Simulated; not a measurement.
# O6KCaCs2, a composed functional: a self-consistent calculation at fixed positions

Program: an electronic-structure code (development build), plane waves with its own PAW datasets. The cell is a crystal's, with a point defect. It was generated, and needn't be a real material.

## Input

Lengths are in Å, energies in eV and positions fractional. Keys for the starting density, mixing and convergence are left out.

```yaml
crystal:
  lattice:
    - [0.017099, 4.644902, 4.638705]
    - [4.649778, -0.002426, 4.658231]
    - [4.643879, 4.658528, 0.003473]
  atoms:
    - { symbol: O, position: [0.787446, 0.216318, 0.224385] }
    - { symbol: O, position: [0.215592, 0.789279, 0.216962] }
    - { symbol: O, position: [0.21975, 0.772015, 0.773271] }
    - { symbol: O, position: [0.770202, 0.21546, 0.786389] }
    - { symbol: O, position: [0.233643, 0.229461, 0.771458] }
    - { symbol: O, position: [0.779064, 0.785227, 0.223803] }
    - { symbol: K, position: [0.516234, 0.498834, 0.482112] }
    - { symbol: Ca, position: [0.019385, 0.989075, 0.007395] }
    - { symbol: Cs, position: [0.243514, 0.248329, 0.252445] }
    - { symbol: Cs, position: [0.752032, 0.742884, 0.759806] }
kpoints:
  mp_grid: { grid: [4, 4, 4], shift: [0.0, 0.0, 0.5] }
magnetization:
  spin_polarized: false
scf:
  occupations: { method: methfessel_paxton, width: 0.0123 }
  lower_state_search: "off"
hamiltonian:
  pseudopotentials: { kind: paw }
  xc: { exchange: r2scan, correlation: pbe }
basis:
  ecutwfc: 500
```

## Result

- Free energy: -18131.6266 eV per cell, -1813.1627 eV per atom (its zero depends on the PAW datasets)
- Energy extrapolated to zero smearing: -18131.6265 eV per cell
- Valence electrons: 73
- k-points at the start of the run: 32
- Spin: not polarised

Electrons near each atom are the smooth valence density's integral over a sphere (radii in Å: O 0.95, K 1.40, Ca 1.40, Cs 1.40). The spheres may overlap, only waves up to 11 Å⁻¹ are summed, and the values aren't ionic charges.

| Atom | Electrons |
|---|---|
| O 1 | 5.38 |
| O 2 | 5.44 |
| O 3 | 5.36 |
| O 4 | 5.33 |
| O 5 | 5.37 |
| O 6 | 5.37 |
| K 7 | 7.93 |
| Ca 8 | 9.58 |
| Cs 9 | 6.70 |
| Cs 10 | 6.70 |

Long-wave Fourier components of the smooth valence density, as its integral over the cell times exp(-iG·r), in electrons:

| h k l | d, Å | Re | Im |
|---|---|---|---|
| 0 1 0 | 5.375 | 7.04 | 0.45 |
| 1 1 1 | 5.372 | 5.27 | -1.03 |
| 0 0 1 | 5.366 | 6.91 | -1.18 |
| 1 0 0 | 5.345 | 6.95 | -0.31 |
| 1 0 1 | 4.653 | 14.8 | -1.70 |
| 1 1 0 | 4.647 | 14.6 | -0.13 |
| 0 1 1 | 4.638 | 14.6 | 0.02 |
| 0 1 -1 | 3.294 | 10.7 | 1.46 |
| 1 2 1 | 3.291 | 10.3 | 0.71 |
| 1 1 2 | 3.289 | 10.2 | -1.31 |
| 2 1 1 | 3.282 | 10.1 | -1.29 |
| 1 -1 0 | 3.281 | 10.6 | -1.80 |
| 1 0 -1 | 3.275 | 10.1 | 0.01 |
| 1 0 2 | 2.808 | -2.59 | -1.83 |

This state isn't known to be the ground state.
